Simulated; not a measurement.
# P2Se2U2, PBE with spin-orbit coupling: a self-consistent calculation at fixed positions

Program: an electronic-structure code (development build), plane waves with its own PAW datasets. The cell matches entry 9008342 of the Crystallography Open Database, at 1.016 times its volume per atom. It carries a charge of -1 e.

## Input

Lengths are in Å, energies in eV and positions fractional. Keys for the starting density, mixing and convergence are left out.

```yaml
crystal:
  lattice:
    - [3.971862, 0.0, 0.0]
    - [0.0, 3.971862, 0.0]
    - [0.0, 0.0, 8.228218]
  atoms:
    - { symbol: P, position: [0.0, 0.0, 0.0] }
    - { symbol: P, position: [0.5, 0.5, 0.0] }
    - { symbol: Se, position: [0.5, 0.0, 0.6435] }
    - { symbol: Se, position: [0.0, 0.5, 0.3565] }
    - { symbol: U, position: [0.5, 0.0, 0.261] }
    - { symbol: U, position: [0.0, 0.5, 0.739] }
kpoints:
  mp_grid: { grid: [5, 5, 3], shift: [0.0, 0.0, 0.0] }
magnetization:
  noncollinear: true
  spin_orbit: true
scf:
  occupations: { method: cold, width: 0.1032 }
hamiltonian:
  pseudopotentials: { kind: paw_fr }
  xc: pbe
total_charge: -1
basis:
  ecutwfc: 420
```

## Result

- Free energy: -40792.6367 eV per cell, -6798.7728 eV per atom (its zero depends on the PAW datasets)
- Energy extrapolated to zero smearing: -40792.6362 eV per cell
- Valence electrons: 71
- k-points at the start of the run: 12
- Spin: spinor wavefunctions, with every site's spin moment under 0.01 μB

Electrons near each atom are the smooth valence density's integral over a sphere (radii in Å: P 1.39, Se 1.40, U 1.40). The spheres may overlap, only waves up to 11 Å⁻¹ are summed, and the values aren't ionic charges.

| Atom | Electrons |
|---|---|
| P 1 | 4.55 |
| P 2 | 4.55 |
| Se 3 | 15.26 |
| Se 4 | 15.26 |
| U 5 | 10.97 |
| U 6 | 10.97 |

Long-wave Fourier components of the smooth valence density, as the integral over the cell of the density times exp(-iG·r), in electrons:

| h k l | d, Å | Re | Im |
|---|---|---|---|
| 0 0 1 | 8.228 | -11.6 | 0.00 |
| 0 0 2 | 4.114 | -16.5 | 0.00 |
| 0 1 1 | 3.577 | 0.00 | 4.82 |
| 0 1 -1 | 3.577 | 0.00 | -4.82 |
| 1 0 1 | 3.577 | 0.00 | -4.82 |
| 1 0 -1 | 3.577 | 0.00 | 4.82 |
| 0 1 2 | 2.857 | 0.00 | -19.3 |
| 0 1 -2 | 2.857 | 0.00 | 19.3 |
| 1 0 2 | 2.857 | 0.00 | 19.3 |
| 1 0 -2 | 2.857 | 0.00 | -19.3 |
| 1 1 0 | 2.808 | -27.5 | 0.00 |
| 1 -1 0 | 2.808 | -27.5 | 0.00 |
| 0 0 3 | 2.743 | 23.2 | 0.00 |
| 1 1 1 | 2.658 | 15.6 | 0.00 |

This state isn't known to be the ground state. An open f shell has many self-consistent states, and a run often ends in a higher one.
